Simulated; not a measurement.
# Mg4O6, a composed functional: a self-consistent calculation at fixed positions

Program: an electronic-structure code (development build), plane waves with its own PAW datasets. The cell is a known structure type with other elements put in, at an estimated volume. It was generated, and needn't be a real material.

## Input

Lengths are in Å, energies in eV and positions fractional. Keys for the starting density, mixing and convergence are left out.

```yaml
crystal:
  lattice:
    - [4.82927, 0.0, 0.0]
    - [-2.414635, 1.394092, 4.394448]
    - [2.414635, -4.182277, 0.0]
  atoms:
    - { symbol: Mg, position: [0.35216, 0.05648, 0.35216] }
    - { symbol: Mg, position: [0.14784, 0.44352, 0.14784] }
    - { symbol: Mg, position: [0.64784, 0.94352, 0.64784] }
    - { symbol: Mg, position: [0.85216, 0.55648, 0.85216] }
    - { symbol: O, position: [0.55668, 0.75, 0.25] }
    - { symbol: O, position: [0.25, 0.75, 0.94332] }
    - { symbol: O, position: [0.94332, 0.75, 0.55668] }
    - { symbol: O, position: [0.44332, 0.25, 0.75] }
    - { symbol: O, position: [0.75, 0.25, 0.05668] }
    - { symbol: O, position: [0.05668, 0.25, 0.44332] }
kpoints:
  mp_grid: { grid: [3, 3, 3], shift: [0, 0, 0] }
magnetization:
  spin_polarized: false
scf:
  occupations: { method: fermi_dirac }
hamiltonian:
  pseudopotentials: { kind: paw }
  xc: { exchange: pbe, correlation: pbe, exx: { coeff: 0.395 } }
basis:
  ecutwfc: 420
```

## Result

The hybrid ran on the mesh above. Its free energy and density were then corrected to a 5×4×5 mesh, by adding the change that a PBE run showed between the two meshes.

- Free energy: -11096.0561 eV per cell, -1109.6056 eV per atom (its zero depends on the PAW datasets)
- Valence electrons: 76
- k-points at the start of the run: 6
- Spin: not polarised

Electrons near each atom are the smooth valence density's integral over a sphere (radii in Å: Mg 1.40, O 0.95). The spheres may overlap, only waves up to 11 Å⁻¹ are summed, and the values aren't ionic charges.

| Atom | Electrons |
|---|---|
| Mg 1 | 10.84 |
| Mg 2 | 10.84 |
| Mg 3 | 10.84 |
| Mg 4 | 10.84 |
| O 5 | 5.70 |
| O 6 | 5.70 |
| O 7 | 5.70 |
| O 8 | 5.70 |
| O 9 | 5.70 |
| O 10 | 5.70 |

Long-wave Fourier components of the smooth valence density, as its integral over the cell times exp(-iG·r), in electrons:

| h k l | d, Å | Re | Im |
|---|---|---|---|
| 0 1 -1 | 3.531 | -11.7 | 0.00 |
| 1 -1 0 | 3.531 | -11.7 | 0.00 |
| 1 0 1 | 3.531 | -11.7 | 0.00 |
| 0 1 1 | 2.589 | -20.1 | 0.00 |
| 1 1 0 | 2.589 | -20.1 | 0.00 |
| 1 -2 1 | 2.589 | -20.1 | 0.00 |
| 1 0 -1 | 2.415 | 14.8 | 0.00 |
| 1 -1 2 | 2.415 | 14.8 | 0.00 |
| 2 -1 1 | 2.415 | 14.8 | 0.00 |
| 0 2 0 | 2.197 | -1.94 | 0.00 |
| 1 0 2 | 2.116 | 16.5 | 0.00 |
| 1 -1 -1 | 2.116 | -16.5 | 0.00 |
| 1 1 -1 | 2.116 | 16.5 | 0.00 |
| 1 -2 2 | 2.116 | -16.5 | 0.00 |

This state isn't known to be the ground state.
